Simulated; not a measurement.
# LuNi5, r2SCAN: a self-consistent calculation at fixed positions

Program: an electronic-structure code (development build), plane waves with its own PAW datasets. The cell is strained, with displaced atoms. It was generated, and needn't be a real material.

## Input

Lengths are in Å, energies in eV and positions fractional. Keys for the starting density, mixing and convergence are left out.

```yaml
crystal:
  lattice:
    - [5.084483, 0.080031, 0.075112]
    - [-2.472932, 4.252979, -0.173417]
    - [0.061671, -0.128806, 3.93707]
  atoms:
    - { symbol: Lu, position: [0.99124, 0.011129, 0.979845] }
    - { symbol: Ni, position: [0.5086, 0.961795, 0.538032] }
    - { symbol: Ni, position: [0.48726, 0.534174, 0.519883] }
    - { symbol: Ni, position: [0.996652, 0.534973, 0.462422] }
    - { symbol: Ni, position: [0.338634, 0.679606, 0.026794] }
    - { symbol: Ni, position: [0.666104, 0.360667, 0.039562] }
kpoints:
  mp_grid: { grid: [4, 4, 5], shift: [0.0, 0.5, 0.5] }
magnetization:
  spin_polarized: false
scf:
  occupations: { method: fermi_dirac }
  lower_state_search: "off"
hamiltonian:
  pseudopotentials: { kind: paw }
  xc: r2scan
basis:
  ecutwfc: 500
```

## Result

- Free energy: -43970.3444 eV per cell, -7328.3907 eV per atom (its zero depends on the PAW datasets)
- Energy extrapolated to zero smearing: -43970.2054 eV per cell
- Valence electrons: 115
- k-points at the start of the run: 40
- Spin: not polarised

Electrons near each atom are the smooth valence density's integral over a sphere (radii in Å: Lu 1.40, Ni 1.38). The spheres may overlap, only waves up to 11 Å⁻¹ are summed, and the values aren't ionic charges.

| Atom | Electrons |
|---|---|
| Lu 1 | 22.76 |
| Ni 2 | 18.02 |
| Ni 3 | 18.06 |
| Ni 4 | 17.84 |
| Ni 5 | 17.94 |
| Ni 6 | 17.76 |

Long-wave Fourier components of the smooth valence density, as its integral over the cell times exp(-iG·r), in electrons:

| h k l | d, Å | Re | Im |
|---|---|---|---|
| 1 0 0 | 4.436 | -11.4 | 1.31 |
| 1 -1 0 | 4.308 | -8.80 | 6.32 |
| 0 1 0 | 4.285 | -11.8 | 11.1 |
| 0 0 1 | 3.930 | 4.62 | -1.87 |
| 0 1 -1 | 2.995 | 16.8 | -18.0 |
| 1 -1 1 | 2.994 | 14.0 | 2.56 |
| 1 0 -1 | 2.950 | 15.7 | 4.06 |
| 1 0 1 | 2.933 | 17.3 | -1.99 |
| 1 -1 -1 | 2.820 | 20.7 | -9.49 |
| 0 1 1 | 2.807 | 14.6 | 1.71 |
| 2 -1 0 | 2.540 | 27.9 | -6.89 |
| 1 1 0 | 2.526 | 27.7 | -5.26 |
| 1 -2 0 | 2.455 | 27.9 | 14.3 |
| 2 0 0 | 2.218 | 36.9 | 2.90 |

This state isn't known to be the ground state.
